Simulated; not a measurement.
# Ni2Sb2, r2SCAN: a self-consistent calculation at fixed positions

Program: an electronic-structure code (development build), plane waves with its own PAW datasets. The cell is strained, with displaced atoms. It was generated, and needn't be a real material.

## Input

Lengths are in Å, energies in eV and positions fractional. Keys for the starting density, mixing and convergence are left out.

```yaml
crystal:
  lattice:
    - [4.055401, 0.01866, -0.054492]
    - [-2.01154, 3.46794, 0.023027]
    - [-0.07109, -0.006355, 5.122959]
  atoms:
    - { symbol: Ni, position: [0.041669, 0.990384, 0.991397] }
    - { symbol: Ni, position: [0.033002, 0.943893, 0.498564] }
    - { symbol: Sb, position: [0.309111, 0.683117, 0.200531] }
    - { symbol: Sb, position: [0.639518, 0.277604, 0.747497] }
kpoints:
  mp_grid: { grid: [5, 5, 4], shift: [0.0, 0.0, 0.0] }
magnetization:
  spin_polarized: false
scf:
  occupations: { method: tetrahedron }
  lower_state_search: "off"
hamiltonian:
  pseudopotentials: { kind: paw }
  xc: r2scan
basis:
  ecutwfc: 500
```

## Result

- Free energy: -24688.8803 eV per cell, -6172.2201 eV per atom (its zero depends on the PAW datasets)
- Valence electrons: 66
- k-points at the start of the run: 51
- Spin: not polarised

Electrons near each atom are the smooth valence density's integral over a sphere (radii in Å: Ni 1.38, Sb 1.40). The spheres may overlap, only waves up to 11 Å⁻¹ are summed, and the values aren't ionic charges.

| Atom | Electrons |
|---|---|
| Ni 1 | 18.07 |
| Ni 2 | 17.77 |
| Sb 3 | 13.26 |
| Sb 4 | 13.21 |

Long-wave Fourier components of the smooth valence density, as its integral over the cell times exp(-iG·r), in electrons:

| h k l | d, Å | Re | Im |
|---|---|---|---|
| 0 0 1 | 5.122 | 3.49 | 1.31 |
| 1 0 0 | 3.517 | 18.4 | -8.48 |
| 1 -1 0 | 3.489 | 12.8 | -12.9 |
| 0 1 0 | 3.477 | 22.4 | 5.20 |
| 1 0 -1 | 2.933 | 13.2 | -1.35 |
| 1 -1 -1 | 2.914 | -13.0 | 4.12 |
| 0 1 -1 | 2.880 | -16.1 | -3.76 |
| 0 1 1 | 2.874 | 15.6 | 1.15 |
| 1 0 1 | 2.866 | -15.0 | -5.15 |
| 1 -1 1 | 2.854 | 12.0 | 5.57 |
| 0 0 2 | 2.561 | 11.1 | -3.18 |
| 1 0 -2 | 2.095 | 29.7 | -7.92 |
| 1 -1 -2 | 2.087 | 24.0 | -12.0 |
| 0 1 -2 | 2.064 | 20.9 | 3.03 |

This state isn't known to be the ground state.
